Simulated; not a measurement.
# F6La2Br2Pd2, revPBE: a self-consistent calculation at fixed positions

Program: an electronic-structure code (development build), plane waves with its own PAW datasets. The cell is a stack of two films. It was generated, and needn't be a real material.

## Input

Lengths are in Å, energies in eV and positions fractional. Keys for the starting density, mixing and convergence are left out.

```yaml
crystal:
  lattice:
    - [3.855584, -0.015853, 0.04008]
    - [0.842154, -3.391944, 0.020788]
    - [0.147165, -0.050237, 14.130828]
  atoms:
    - { symbol: F, position: [0.089483, 0.807406, 0.209196] }
    - { symbol: F, position: [0.570078, 0.574186, 0.450245] }
    - { symbol: F, position: [0.829962, 0.443387, 0.089043] }
    - { symbol: F, position: [0.334997, 0.186671, 0.329515] }
    - { symbol: La, position: [0.448233, 0.11865, 0.148529] }
    - { symbol: La, position: [0.949567, 0.876612, 0.389543] }
    - { symbol: F, position: [0.21222, 0.754197, 0.029944] }
    - { symbol: F, position: [0.70012, 0.501603, 0.2723] }
    - { symbol: Br, position: [0.494493, 0.774532, 0.69492] }
    - { symbol: Br, position: [0.501273, 0.768079, 0.932236] }
    - { symbol: Pd, position: [0.980245, 0.263077, 0.575553], spin: 1.0 }
    - { symbol: Pd, position: [0.992839, 0.259747, 0.814408], spin: 1.0 }
kpoints:
  mp_grid: { grid: [5, 5, 2], shift: [0.5, 0.5, 0.0] }
magnetization:
  spin_polarized: true
scf:
  occupations: { method: fermi_dirac }
hamiltonian:
  pseudopotentials: { kind: paw }
  xc: revpbe
basis:
  ecutwfc: 420
```

## Result

- Free energy: -36911.5507 eV per cell, -3075.9626 eV per atom (its zero depends on the PAW datasets)
- Energy extrapolated to zero smearing: -36911.5056 eV per cell
- Valence electrons: 114
- k-points at the start of the run: 26
- Spin: collinear, with every site's spin moment under 0.01 μB

Electrons near each atom are the smooth valence density's integral over a sphere (radii in Å: F 0.96, La 1.40, Br 1.40, Pd 1.40). The spheres may overlap, only waves up to 11 Å⁻¹ are summed, and the values aren't ionic charges.

| Atom | Electrons |
|---|---|
| F 1 | 6.82 |
| F 2 | 6.76 |
| F 3 | 6.78 |
| F 4 | 6.80 |
| La 5 | 8.34 |
| La 6 | 8.35 |
| F 7 | 6.82 |
| F 8 | 6.77 |
| Br 9 | 6.02 |
| Br 10 | 6.50 |
| Pd 11 | 17.04 |
| Pd 12 | 16.96 |

Long-wave Fourier components of the smooth valence density, as its integral over the cell times exp(-iG·r), in electrons:

| h k l | d, Å | Re | Im |
|---|---|---|---|
| 0 0 1 | 14.128 | -3.16 | -8.33 |
| 0 0 2 | 7.064 | -4.82 | -0.95 |
| 0 0 3 | 4.709 | -8.33 | -0.51 |
| 1 0 0 | 3.738 | 18.2 | 1.64 |
| 1 0 1 | 3.630 | -4.54 | 7.31 |
| 1 0 -1 | 3.597 | -2.58 | -19.3 |
| 0 0 4 | 3.532 | -5.65 | -20.1 |
| 0 1 0 | 3.388 | -5.84 | -12.1 |
| 1 0 2 | 3.329 | -1.38 | -3.55 |
| 0 1 1 | 3.300 | 14.6 | 9.61 |
| 0 1 -1 | 3.290 | -12.8 | 8.05 |
| 1 0 -2 | 3.279 | -1.58 | 4.70 |
| 0 1 2 | 3.063 | -5.44 | 7.95 |
| 0 1 -2 | 3.047 | -2.91 | 5.40 |

This state isn't known to be the ground state.
